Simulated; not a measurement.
# Mo10Si6, PBE: a self-consistent calculation at fixed positions

Program: an electronic-structure code (development build), plane waves with its own PAW datasets. The cell is a known structure type with other elements put in, then strained and with its atoms displaced. It was generated, and needn't be a real material.

## Input

Lengths are in Å, energies in eV and positions fractional. Keys for the starting density, mixing and convergence are left out.

```yaml
crystal:
  lattice:
    - [-0.033091, 6.501048, -0.041324]
    - [6.435776, -0.033091, 0.052885]
    - [3.152729, 3.271964, -6.068935]
  atoms:
    - { symbol: Mo, position: [0.820284, 0.310922, 0.714906] }
    - { symbol: Mo, position: [0.378429, 0.464007, 0.689496] }
    - { symbol: Mo, position: [0.450802, 0.994954, 0.72283] }
    - { symbol: Mo, position: [0.976393, 0.774485, 0.737841] }
    - { symbol: Mo, position: [0.693833, 0.517584, 0.274138] }
    - { symbol: Mo, position: [0.203413, 0.663537, 0.230873] }
    - { symbol: Mo, position: [0.037306, 0.17098, 0.278796] }
    - { symbol: Mo, position: [0.503325, 0.017551, 0.293331] }
    - { symbol: Mo, position: [0.995259, 0.960203, 0.033252] }
    - { symbol: Mo, position: [0.488917, 0.479338, 0.024697] }
    - { symbol: Si, position: [0.856986, 0.351261, 0.9913] }
    - { symbol: Si, position: [0.401924, 0.156195, 0.973798] }
    - { symbol: Si, position: [0.121971, 0.645382, 0.975419] }
    - { symbol: Si, position: [0.636431, 0.827275, 0.003652] }
    - { symbol: Si, position: [0.240885, 0.272495, 0.517186] }
    - { symbol: Si, position: [0.722894, 0.691941, 0.549207] }
kpoints:
  mp_grid: { grid: [3, 3, 3], shift: [0.5, 0.0, 0.5] }
magnetization:
  spin_polarized: false
scf:
  occupations: { method: fermi_dirac }
  lower_state_search: "off"
hamiltonian:
  pseudopotentials: { kind: paw }
  xc: pbe
basis:
  ecutwfc: 420
```

## Result

- Free energy: -53373.4153 eV per cell, -3335.8385 eV per atom (its zero depends on the PAW datasets)
- Energy extrapolated to zero smearing: -53373.1807 eV per cell
- Valence electrons: 164
- k-points at the start of the run: 14
- Spin: not polarised

Electrons near each atom are the smooth valence density's integral over a sphere (radii in Å: Mo 1.40, Si 1.40). The spheres may overlap, only waves up to 11 Å⁻¹ are summed, and the values aren't ionic charges.

| Atom | Electrons |
|---|---|
| Mo 1 | 12.81 |
| Mo 2 | 12.95 |
| Mo 3 | 12.66 |
| Mo 4 | 12.80 |
| Mo 5 | 12.76 |
| Mo 6 | 12.89 |
| Mo 7 | 12.46 |
| Mo 8 | 12.46 |
| Mo 9 | 12.89 |
| Mo 10 | 13.13 |
| Si 11 | 4.15 |
| Si 12 | 4.37 |
| Si 13 | 4.57 |
| Si 14 | 4.21 |
| Si 15 | 3.56 |
| Si 16 | 3.74 |

Long-wave Fourier components of the smooth valence density, as its integral over the cell times exp(-iG·r), in electrons:

| h k l | d, Å | Re | Im |
|---|---|---|---|
| 0 0 1 | 6.074 | 13.8 | -2.51 |
| 1 0 1 | 5.761 | 1.19 | -3.33 |
| 0 1 0 | 5.725 | -5.06 | -0.47 |
| 1 0 0 | 5.702 | -4.69 | -1.80 |
| 0 1 1 | 5.649 | 1.55 | 5.57 |
| 1 -1 0 | 4.596 | 4.28 | -10.5 |
| 1 1 1 | 4.550 | 3.70 | 4.11 |
| 1 -1 1 | 3.702 | 18.5 | -6.24 |
| 1 1 0 | 3.646 | 16.6 | 1.24 |
| 1 1 2 | 3.637 | 17.8 | -6.31 |
| 1 -1 -1 | 3.630 | 5.56 | -0.13 |
| 1 0 2 | 3.456 | -4.59 | 1.01 |
| 0 1 -1 | 3.452 | -0.74 | 6.77 |
| 1 0 -1 | 3.418 | 6.70 | 0.82 |

This state isn't known to be the ground state.
